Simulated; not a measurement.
# Ru2Sn8Mg2, PBE: a self-consistent calculation at fixed positions

Program: an electronic-structure code (development build), plane waves with its own PAW datasets. The cell is strained, with displaced atoms. It was generated, and needn't be a real material.

## Input

Lengths are in Å, energies in eV and positions fractional. Keys for the starting density, mixing and convergence are left out.

```yaml
crystal:
  lattice:
    - [0.052565, 6.892399, -0.069197]
    - [6.498422, 0.052565, -0.113632]
    - [3.369648, 3.529818, -5.814745]
  atoms:
    - { symbol: Ru, position: [0.257116, 0.248809, 0.496011] }
    - { symbol: Ru, position: [0.755458, 0.732159, 0.510691] }
    - { symbol: Sn, position: [0.698276, 0.50762, 0.288832] }
    - { symbol: Sn, position: [0.510767, 0.019224, 0.272417] }
    - { symbol: Sn, position: [0.999295, 0.203767, 0.300632] }
    - { symbol: Sn, position: [0.19449, 0.716763, 0.281296] }
    - { symbol: Sn, position: [0.787347, 0.28811, 0.746165] }
    - { symbol: Sn, position: [0.990711, 0.78299, 0.730279] }
    - { symbol: Sn, position: [0.495337, 0.997267, 0.715095] }
    - { symbol: Sn, position: [0.311215, 0.47747, 0.717211] }
    - { symbol: Mg, position: [0.989705, 0.953864, 0.034337] }
    - { symbol: Mg, position: [0.475943, 0.488418, 0.005081] }
kpoints:
  mp_grid: { grid: [3, 3, 3], shift: [0.0, 0.0, 0.5] }
magnetization:
  spin_polarized: false
scf:
  occupations: { method: fermi_dirac }
  lower_state_search: "off"
hamiltonian:
  pseudopotentials: { kind: paw }
  xc: pbe
basis:
  ecutwfc: 420
```

## Result

- Free energy: -63800.0277 eV per cell, -5316.6690 eV per atom (its zero depends on the PAW datasets)
- Energy extrapolated to zero smearing: -63799.9843 eV per cell
- Valence electrons: 164
- k-points at the start of the run: 14
- Spin: not polarised

Electrons near each atom are the smooth valence density's integral over a sphere (radii in Å: Ru 1.40, Sn 1.40, Mg 1.40). The spheres may overlap, only waves up to 11 Å⁻¹ are summed, and the values aren't ionic charges.

| Atom | Electrons |
|---|---|
| Ru 1 | 15.14 |
| Ru 2 | 15.22 |
| Sn 3 | 12.38 |
| Sn 4 | 12.32 |
| Sn 5 | 12.32 |
| Sn 6 | 12.35 |
| Sn 7 | 12.33 |
| Sn 8 | 12.29 |
| Sn 9 | 12.31 |
| Sn 10 | 12.31 |
| Mg 11 | 9.08 |
| Mg 12 | 9.08 |

Long-wave Fourier components of the smooth valence density, as its integral over the cell times exp(-iG·r), in electrons:

| h k l | d, Å | Re | Im |
|---|---|---|---|
| 1 0 1 | 5.955 | -1.46 | -2.31 |
| 1 0 0 | 5.852 | -1.48 | 1.05 |
| 0 1 1 | 5.732 | 1.53 | -0.49 |
| 0 0 1 | 5.720 | -27.4 | -0.95 |
| 0 1 0 | 5.568 | -1.19 | -0.17 |
| 1 1 1 | 4.763 | 13.8 | 2.75 |
| 1 -1 0 | 4.691 | 14.1 | -6.85 |
| 1 1 2 | 3.731 | -1.02 | 3.07 |
| 1 -1 -1 | 3.647 | -4.25 | 0.59 |
| 1 -1 1 | 3.608 | -5.72 | -0.05 |
| 1 1 0 | 3.593 | -1.16 | 6.30 |
| 2 0 1 | 3.445 | 9.85 | -0.23 |
| 1 0 2 | 3.365 | -0.94 | 0.34 |
| 0 1 2 | 3.338 | 3.28 | -1.95 |

This state isn't known to be the ground state.
